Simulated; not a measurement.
# Ba2F2Zn2Sb2, Hartree-Fock: a self-consistent calculation at fixed positions

Program: an electronic-structure code (development build), plane waves with its own PAW datasets. The cell matches entry 7203813 of the Crystallography Open Database, at 0.989 times its volume per atom.

## Input

Lengths are in Å, energies in eV and positions fractional. Keys for the starting density, mixing and convergence are left out.

```yaml
crystal:
  lattice:
    - [4.421854, 0.0, 0.0]
    - [0.0, 4.421854, 0.0]
    - [0.0, 0.0, 9.742566]
  atoms:
    - { symbol: Ba, position: [0.75, 0.75, 0.35079] }
    - { symbol: Ba, position: [0.25, 0.25, 0.64921] }
    - { symbol: F, position: [0.25, 0.75, 0.5] }
    - { symbol: F, position: [0.75, 0.25, 0.5] }
    - { symbol: Zn, position: [0.25, 0.75, 0.0] }
    - { symbol: Zn, position: [0.75, 0.25, 0.0] }
    - { symbol: Sb, position: [0.25, 0.25, 0.16604] }
    - { symbol: Sb, position: [0.75, 0.75, 0.83396] }
kpoints:
  mp_grid: { grid: [3, 3, 1], shift: [0, 0, 0] }
magnetization:
  spin_polarized: false
scf:
  occupations: { method: methfessel_paxton, width: 0.0849 }
hamiltonian:
  pseudopotentials: { kind: paw }
  xc: hf
basis:
  ecutwfc: 420
```

## Result

The hybrid ran on the mesh above. Its free energy and density were then corrected to a 4×4×2 mesh, by adding the change that a PBE run showed between the two meshes.

- Free energy: -32782.5445 eV per cell, -4097.8181 eV per atom (its zero depends on the PAW datasets)
- Valence electrons: 88
- k-points at the start of the run: 3
- Spin: not polarised

Electrons near each atom are the smooth valence density's integral over a sphere (radii in Å: Ba 1.40, F 0.96, Zn 1.40, Sb 1.40). The spheres may overlap, only waves up to 11 Å⁻¹ are summed, and the values aren't ionic charges.

| Atom | Electrons |
|---|---|
| Ba 1 | 7.28 |
| Ba 2 | 7.28 |
| F 3 | 6.85 |
| F 4 | 6.85 |
| Zn 5 | 11.10 |
| Zn 6 | 11.10 |
| Sb 7 | 13.36 |
| Sb 8 | 13.36 |

Long-wave Fourier components of the smooth valence density, as its integral over the cell times exp(-iG·r), in electrons:

| h k l | d, Å | Re | Im |
|---|---|---|---|
| 0 0 1 | 9.743 | 13.1 | 0.00 |
| 0 0 2 | 4.871 | 17.8 | 0.00 |
| 0 1 1 | 4.027 | -10.8 | 0.00 |
| 0 1 -1 | 4.027 | 10.8 | 0.00 |
| 1 0 1 | 4.027 | -10.8 | 0.00 |
| 1 0 -1 | 4.027 | 10.8 | 0.00 |
| 0 1 2 | 3.274 | -24.2 | 0.00 |
| 0 1 -2 | 3.274 | 24.2 | 0.00 |
| 1 0 2 | 3.274 | -24.2 | 0.00 |
| 1 0 -2 | 3.274 | 24.2 | 0.00 |
| 0 0 3 | 3.248 | -5.74 | 0.00 |
| 1 1 0 | 3.127 | 2.95 | 0.00 |
| 1 -1 0 | 3.127 | -2.95 | 0.00 |
| 1 1 1 | 2.977 | 0.72 | 0.00 |

This state isn't known to be the ground state.
